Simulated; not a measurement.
# Sc4Sb2, r2SCANh: a self-consistent calculation at fixed positions

Program: an electronic-structure code (development build), plane waves with its own PAW datasets. The cell is a known structure type with other elements put in, at an estimated volume. It was generated, and needn't be a real material.

## Input

Lengths are in Å, energies in eV and positions fractional. Keys for the starting density, mixing and convergence are left out.

```yaml
crystal:
  lattice:
    - [0.0, 4.074192, 0.0]
    - [4.074192, 0.0, 0.0]
    - [2.037096, 2.037096, -8.017754]
  atoms:
    - { symbol: Sc, position: [0.5, 0.0, 0.0] }
    - { symbol: Sc, position: [0.0, 0.5, 0.0] }
    - { symbol: Sc, position: [0.17903, 0.17903, 0.64194] }
    - { symbol: Sc, position: [0.82097, 0.82097, 0.35806] }
    - { symbol: Sb, position: [0.36247, 0.36247, 0.27506] }
    - { symbol: Sb, position: [0.63753, 0.63753, 0.72494] }
kpoints:
  mp_grid: { grid: [3, 3, 2], shift: [0, 0, 0] }
magnetization:
  spin_polarized: false
scf:
  occupations: { method: fermi_dirac, width: 0.0758 }
hamiltonian:
  pseudopotentials: { kind: paw }
  xc: r2scanh
basis:
  ecutwfc: 500
```

## Result

The hybrid ran on the mesh above. Its free energy and density were then corrected to a 5×5×3 mesh, by adding the change that an r2SCAN run showed between the two meshes.

- Free energy: -21564.3817 eV per cell, -3594.0636 eV per atom (its zero depends on the PAW datasets)
- Valence electrons: 74
- k-points at the start of the run: 8
- Spin: not polarised

Electrons near each atom are the smooth valence density's integral over a sphere (radii in Å: Sc 1.40, Sb 1.40). The spheres may overlap, only waves up to 11 Å⁻¹ are summed, and the values aren't ionic charges.

| Atom | Electrons |
|---|---|
| Sc 1 | 9.63 |
| Sc 2 | 9.63 |
| Sc 3 | 9.44 |
| Sc 4 | 9.44 |
| Sb 5 | 13.40 |
| Sb 6 | 13.40 |

Long-wave Fourier components of the smooth valence density, as the integral over the cell of the density times exp(-iG·r), in electrons:

| h k l | d, Å | Re | Im |
|---|---|---|---|
| 0 0 1 | 8.018 | 3.16 | 0.00 |
| 0 0 2 | 4.009 | -8.51 | 0.00 |
| 0 1 0 | 3.949 | -7.31 | 0.00 |
| 0 1 1 | 3.949 | -7.32 | 0.00 |
| 1 0 0 | 3.949 | -7.31 | 0.00 |
| 1 0 1 | 3.949 | -7.32 | 0.00 |
| 0 1 2 | 3.240 | 3.30 | 0.00 |
| 0 1 -1 | 3.240 | 3.31 | 0.00 |
| 1 0 2 | 3.240 | 3.30 | 0.00 |
| 1 0 -1 | 3.240 | 3.31 | 0.00 |
| 1 1 1 | 2.881 | 17.3 | 0.00 |
| 1 -1 0 | 2.881 | 17.3 | 0.00 |
| 1 1 0 | 2.711 | -21.1 | 0.00 |
| 1 1 2 | 2.711 | -21.1 | 0.00 |

This state isn't known to be the ground state.
